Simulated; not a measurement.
# Ti4Sn2, PBE0: a self-consistent calculation at fixed positions

Program: an electronic-structure code (development build), plane waves with its own PAW datasets. The cell is strained, with displaced atoms. It was generated, and needn't be a real material.

## Input

Lengths are in Å, energies in eV and positions fractional. Keys for the starting density, mixing and convergence are left out.

```yaml
crystal:
  lattice:
    - [4.899134, 0.012741, 0.049503]
    - [-2.438533, 4.027665, -0.105511]
    - [0.060642, -0.114236, 5.821099]
  atoms:
    - { symbol: Ti, position: [0.328211, 0.661836, 0.751577] }
    - { symbol: Ti, position: [0.639716, 0.330986, 0.259007] }
    - { symbol: Sn, position: [0.32639, 0.660813, 0.232008] }
    - { symbol: Sn, position: [0.690556, 0.331321, 0.764343] }
    - { symbol: Ti, position: [0.041332, 0.010539, 0.97157] }
    - { symbol: Ti, position: [0.026719, 0.04982, 0.491986] }
kpoints:
  mp_grid: { grid: [3, 3, 2], shift: [0, 0, 0] }
magnetization:
  spin_polarized: false
scf:
  occupations: { method: fermi_dirac, width: 0.0348 }
hamiltonian:
  pseudopotentials: { kind: paw }
  xc: pbe0
basis:
  ecutwfc: 420
```

## Result

The hybrid ran on the mesh above. Its free energy and density were then corrected to a 4×5×3 mesh, by adding the change that a PBE run showed between the two meshes.

- Free energy: -22053.7089 eV per cell, -3675.6181 eV per atom (its zero depends on the PAW datasets)
- Valence electrons: 76
- k-points at the start of the run: 10
- Spin: not polarised

Electrons near each atom are the smooth valence density's integral over a sphere (radii in Å: Ti 1.40, Sn 1.40). The spheres may overlap, only waves up to 11 Å⁻¹ are summed, and the values aren't ionic charges.

| Atom | Electrons |
|---|---|
| Ti 1 | 10.88 |
| Ti 2 | 10.81 |
| Sn 3 | 12.50 |
| Sn 4 | 12.51 |
| Ti 5 | 10.77 |
| Ti 6 | 10.73 |

Long-wave Fourier components of the smooth valence density, as its integral over the cell times exp(-iG·r), in electrons:

| h k l | d, Å | Re | Im |
|---|---|---|---|
| 0 0 1 | 5.817 | 1.77 | 1.38 |
| 1 0 0 | 4.197 | -0.92 | -4.51 |
| 1 -1 0 | 4.175 | -1.71 | -0.12 |
| 0 1 0 | 4.032 | -2.00 | -3.84 |
| 1 -1 1 | 3.455 | -0.34 | -3.31 |
| 1 0 -1 | 3.409 | 2.16 | -4.49 |
| 1 0 1 | 3.399 | -3.71 | 1.95 |
| 0 1 -1 | 3.377 | -2.21 | 1.50 |
| 1 -1 -1 | 3.332 | -1.82 | -0.63 |
| 0 1 1 | 3.254 | 1.21 | 3.53 |
| 0 0 2 | 2.908 | -16.3 | 3.79 |
| 2 -1 0 | 2.449 | 36.0 | -2.41 |
| 1 -1 2 | 2.430 | 26.9 | 1.95 |
| 0 1 -2 | 2.404 | 20.5 | -4.29 |

This state isn't known to be the ground state.
